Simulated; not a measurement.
# Lu2K2S4, revPBE0: a self-consistent calculation at fixed positions

Program: an electronic-structure code (development build), plane waves with its own PAW datasets. The cell is strained, with displaced atoms. It was generated, and needn't be a real material.

## Input

Lengths are in Å, energies in eV and positions fractional. Keys for the starting density, mixing and convergence are left out.

```yaml
crystal:
  lattice:
    - [5.973004, 3.47121, -0.065824]
    - [-1.954325, 3.407685, 0.060093]
    - [1.874773, 1.218066, 7.267346]
  atoms:
    - { symbol: Lu, position: [0.002439, 0.495239, 0.506105] }
    - { symbol: Lu, position: [0.501523, 0.001409, 0.494442] }
    - { symbol: K, position: [0.990072, 0.018718, 0.012411] }
    - { symbol: K, position: [0.49336, 0.505638, 0.000778] }
    - { symbol: S, position: [0.258157, 0.50953, 0.708674] }
    - { symbol: S, position: [0.764381, 0.986817, 0.701696] }
    - { symbol: S, position: [0.253093, 0.008878, 0.283597] }
    - { symbol: S, position: [0.735942, 0.520721, 0.298049] }
kpoints:
  mp_grid: { grid: [2, 3, 2], shift: [0, 0, 0] }
magnetization:
  spin_polarized: false
scf:
  occupations: { method: fermi_dirac }
hamiltonian:
  pseudopotentials: { kind: paw }
  xc: revpbe0
basis:
  ecutwfc: 420
```

## Result

The hybrid ran on the mesh above. Its free energy and density were then corrected to a 3×5×3 mesh, by adding the change that a revPBE run showed between the two meshes.

- Free energy: -36189.8102 eV per cell, -4523.7263 eV per atom (its zero depends on the PAW datasets)
- Valence electrons: 92
- k-points at the start of the run: 8
- Spin: not polarised

Electrons near each atom are the smooth valence density's integral over a sphere (radii in Å: Lu 1.40, K 1.40, S 1.32). The spheres may overlap, only waves up to 11 Å⁻¹ are summed, and the values aren't ionic charges.

| Atom | Electrons |
|---|---|
| Lu 1 | 22.73 |
| Lu 2 | 22.76 |
| K 3 | 7.88 |
| K 4 | 7.89 |
| S 5 | 5.44 |
| S 6 | 5.45 |
| S 7 | 5.43 |
| S 8 | 5.46 |

Long-wave Fourier components of the smooth valence density, as its integral over the cell times exp(-iG·r), in electrons:

| h k l | d, Å | Re | Im |
|---|---|---|---|
| 0 0 1 | 7.286 | -35.9 | -0.64 |
| 1 0 0 | 6.623 | -0.38 | -0.02 |
| 1 0 1 | 5.789 | 0.05 | 1.42 |
| 1 0 -1 | 4.326 | 0.05 | -1.91 |
| 0 1 0 | 3.927 | -0.01 | -0.41 |
| 1 0 2 | 3.662 | -0.16 | -3.42 |
| 0 0 2 | 3.643 | 37.0 | -1.42 |
| 0 1 1 | 3.502 | -0.19 | -1.92 |
| 0 1 -1 | 3.413 | 0.34 | 1.92 |
| 2 0 1 | 3.401 | -23.1 | 1.62 |
| 1 -1 0 | 3.383 | -24.0 | 2.30 |
| 1 1 0 | 3.373 | -25.2 | -0.22 |
| 2 0 0 | 3.312 | 34.5 | 0.71 |
| 1 1 1 | 3.283 | 34.8 | -0.28 |

This state isn't known to be the ground state.
